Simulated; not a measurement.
# Ir6Ge2Cu6Sn2, PBE: a self-consistent calculation at fixed positions

Program: an electronic-structure code (development build), plane waves with its own PAW datasets. The cell is a stack of two films. It was generated, and needn't be a real material.

## Input

Lengths are in Å, energies in eV and positions fractional. Keys for the starting density, mixing and convergence are left out.

```yaml
crystal:
  lattice:
    - [5.033021, -0.020826, 0.003982]
    - [0.018827, -4.641425, -0.035984]
    - [0.008, 0.07997, 10.210313]
  atoms:
    - { symbol: Ir, position: [0.65486, 0.884313, 0.060069] }
    - { symbol: Ir, position: [0.646284, 0.839856, 0.301998] }
    - { symbol: Ir, position: [0.310486, 0.341903, 0.306216] }
    - { symbol: Ir, position: [0.281122, 0.390126, 0.066481] }
    - { symbol: Ir, position: [0.830144, 0.347013, 0.413206] }
    - { symbol: Ir, position: [0.143805, 0.825572, 0.180968] }
    - { symbol: Ge, position: [0.129313, 0.828087, 0.424922] }
    - { symbol: Ge, position: [0.800479, 0.312603, 0.193594] }
    - { symbol: Cu, position: [0.031213, 0.967912, 0.846964] }
    - { symbol: Cu, position: [0.572677, 0.669774, 0.608367] }
    - { symbol: Sn, position: [0.065898, 0.656954, 0.620006] }
    - { symbol: Sn, position: [0.596296, 0.994414, 0.847354] }
    - { symbol: Cu, position: [0.315242, 0.210027, 0.633243] }
    - { symbol: Cu, position: [0.831612, 0.200408, 0.607928] }
    - { symbol: Cu, position: [0.847125, 0.51462, 0.850251] }
    - { symbol: Cu, position: [0.327523, 0.502987, 0.863145] }
kpoints:
  mp_grid: { grid: [4, 4, 2], shift: [0.0, 0.5, 0.0] }
magnetization:
  spin_polarized: false
scf:
  occupations: { method: fermi_dirac }
  lower_state_search: "off"
hamiltonian:
  pseudopotentials: { kind: paw }
  xc: pbe
basis:
  ecutwfc: 420
```

## Result

- Free energy: -131989.7586 eV per cell, -8249.3599 eV per atom (its zero depends on the PAW datasets)
- Energy extrapolated to zero smearing: -131989.5724 eV per cell
- Valence electrons: 272
- k-points at the start of the run: 16
- Spin: not polarised

Electrons near each atom are the smooth valence density's integral over a sphere (radii in Å: Ir 1.40, Ge 1.40, Cu 1.40, Sn 1.40). The spheres may overlap, only waves up to 11 Å⁻¹ are summed, and the values aren't ionic charges.

| Atom | Electrons |
|---|---|
| Ir 1 | 16.25 |
| Ir 2 | 16.07 |
| Ir 3 | 16.08 |
| Ir 4 | 16.21 |
| Ir 5 | 16.45 |
| Ir 6 | 16.07 |
| Ge 7 | 13.48 |
| Ge 8 | 13.44 |
| Cu 9 | 18.87 |
| Cu 10 | 18.67 |
| Sn 11 | 12.92 |
| Sn 12 | 12.92 |
| Cu 13 | 18.66 |
| Cu 14 | 19.29 |
| Cu 15 | 18.71 |
| Cu 16 | 19.08 |

Long-wave Fourier components of the smooth valence density, as its integral over the cell times exp(-iG·r), in electrons:

| h k l | d, Å | Re | Im |
|---|---|---|---|
| 0 0 1 | 10.209 | -4.92 | 16.2 |
| 0 0 2 | 5.105 | -18.0 | -0.55 |
| 1 0 0 | 5.033 | 9.00 | 4.20 |
| 0 1 0 | 4.641 | -12.0 | -2.07 |
| 1 0 1 | 4.517 | -6.73 | -3.63 |
| 1 0 -1 | 4.511 | -3.99 | -11.2 |
| 0 1 -1 | 4.250 | -0.77 | 16.7 |
| 0 1 1 | 4.200 | 2.93 | 4.49 |
| 1 0 2 | 3.587 | -4.47 | 16.4 |
| 1 0 -2 | 3.581 | 0.16 | -13.1 |
| 0 1 -2 | 3.461 | 8.20 | 8.23 |
| 1 1 0 | 3.426 | 4.33 | 8.55 |
| 0 1 2 | 3.408 | -13.7 | -3.71 |
| 0 0 3 | 3.403 | -12.5 | 40.2 |

This state isn't known to be the ground state.
